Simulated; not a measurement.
# HSe2Tl, a composed functional: a self-consistent calculation at fixed positions

Program: an electronic-structure code (development build), plane waves with its own PAW datasets. The cell is a known structure type with other elements put in, then strained and with its atoms displaced. It was generated, and needn't be a real material.

## Input

Lengths are in Å, energies in eV and positions fractional. Keys for the starting density, mixing and convergence are left out.

```yaml
crystal:
  lattice:
    - [1.221526, -3.881688, -0.057122]
    - [1.186836, -1.838914, -3.539512]
    - [7.091409, -0.232464, -0.06869]
  atoms:
    - { symbol: H, position: [0.437963, 0.498544, 0.509358] }
    - { symbol: Se, position: [0.728763, 0.704274, 0.79499] }
    - { symbol: Se, position: [0.248961, 0.216739, 0.267185] }
    - { symbol: Tl, position: [0.978648, 0.933894, 0.019674] }
kpoints:
  mp_grid: { grid: [5, 5, 3], shift: [0.0, 0.0, 0.0] }
magnetization:
  spin_polarized: false
scf:
  occupations: { method: fermi_dirac, width: 0.0864 }
  lower_state_search: "off"
hamiltonian:
  pseudopotentials: { kind: paw }
  xc:
    exchange: { pbe: { weight: 1.0, kappa: 1.069, mu: 0.1156 } }
    correlation: lda
basis:
  ecutwfc: 420
```

## Result

- Free energy: -22282.3810 eV per cell, -5570.5953 eV per atom (its zero depends on the PAW datasets)
- Energy extrapolated to zero smearing: -22282.3414 eV per cell
- Valence electrons: 46
- k-points at the start of the run: 38
- Spin: not polarised

Electrons near each atom are the smooth valence density's integral over a sphere (radii in Å: H 0.66, Se 1.40, Tl 1.40). The spheres may overlap, only waves up to 11 Å⁻¹ are summed, and the values aren't ionic charges.

| Atom | Electrons |
|---|---|
| H 1 | 0.42 |
| Se 2 | 14.85 |
| Se 3 | 14.79 |
| Tl 4 | 11.27 |

Long-wave Fourier components of the smooth valence density, as its integral over the cell times exp(-iG·r), in electrons:

| h k l | d, Å | Re | Im |
|---|---|---|---|
| 0 0 1 | 6.599 | 12.6 | -1.81 |
| 1 1 1 | 3.547 | 7.07 | 3.10 |
| 0 1 0 | 3.506 | 5.73 | 2.99 |
| 1 0 0 | 3.400 | 5.60 | 0.70 |
| 0 1 1 | 3.338 | -15.2 | 0.95 |
| 1 1 0 | 3.335 | -14.8 | -2.96 |
| 1 0 1 | 3.322 | -14.7 | 3.20 |
| 0 0 2 | 3.300 | -12.9 | 6.69 |
| 1 1 2 | 2.949 | 28.3 | 0.64 |
| 0 1 -1 | 2.901 | 25.3 | 12.5 |
| 1 0 -1 | 2.792 | 26.4 | 7.23 |
| 1 0 2 | 2.666 | 3.35 | -0.12 |
| 0 1 2 | 2.634 | 2.63 | 1.42 |
| 1 1 -1 | 2.615 | 0.83 | 1.59 |

This state isn't known to be the ground state.
